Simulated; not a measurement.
# In2Na2, PBE: a self-consistent calculation at fixed positions

Program: an electronic-structure code (development build), plane waves with its own PAW datasets. The cell is strained, with displaced atoms. It was generated, and needn't be a real material.

## Input

Lengths are in Å, energies in eV and positions fractional. Keys for the starting density, mixing and convergence are left out.

```yaml
crystal:
  lattice:
    - [0.023167, 3.668537, 3.593039]
    - [3.604143, 0.005959, 3.610247]
    - [3.638006, 3.719608, -0.027904]
  atoms:
    - { symbol: In, position: [0.474807, 0.510837, 0.510628] }
    - { symbol: In, position: [0.746795, 0.746091, 0.763192] }
    - { symbol: Na, position: [0.999505, 0.992123, 0.998328] }
    - { symbol: Na, position: [0.253398, 0.249249, 0.241227] }
kpoints:
  mp_grid: { grid: [4, 4, 4], shift: [0.5, 0.5, 0.0] }
magnetization:
  spin_polarized: false
scf:
  occupations: { method: fermi_dirac }
  lower_state_search: "off"
hamiltonian:
  pseudopotentials: { kind: paw }
  xc: pbe
basis:
  ecutwfc: 420
```

## Result

- Free energy: -14169.1602 eV per cell, -3542.2901 eV per atom (its zero depends on the PAW datasets)
- Energy extrapolated to zero smearing: -14169.1505 eV per cell
- Valence electrons: 44
- k-points at the start of the run: 32
- Spin: not polarised

Electrons near each atom are the smooth valence density's integral over a sphere (radii in Å: In 1.40, Na 1.40). The spheres may overlap, only waves up to 11 Å⁻¹ are summed, and the values aren't ionic charges.

| Atom | Electrons |
|---|---|
| In 1 | 11.44 |
| In 2 | 11.44 |
| Na 3 | 8.33 |
| Na 4 | 8.32 |

Long-wave Fourier components of the smooth valence density, as its integral over the cell times exp(-iG·r), in electrons:

| h k l | d, Å | Re | Im |
|---|---|---|---|
| 0 0 1 | 4.244 | -0.97 | 2.92 |
| 1 1 1 | 4.201 | -2.84 | -1.92 |
| 0 1 0 | 4.192 | -2.35 | 3.19 |
| 1 0 0 | 4.166 | -2.40 | 0.67 |
| 1 0 1 | 3.691 | -0.02 | 1.22 |
| 1 1 0 | 3.615 | -0.04 | 0.89 |
| 0 1 1 | 3.609 | -0.06 | -0.66 |
| 1 1 2 | 2.601 | 25.4 | -0.03 |
| 0 1 -1 | 2.599 | 25.5 | 0.62 |
| 2 1 1 | 2.567 | 25.1 | 1.56 |
| 1 -1 0 | 2.561 | 25.0 | 0.96 |
| 1 0 -1 | 2.558 | 25.0 | 1.57 |
| 1 2 1 | 2.551 | 25.1 | 0.58 |
| 1 0 2 | 2.235 | -1.02 | 0.32 |

This state isn't known to be the ground state.
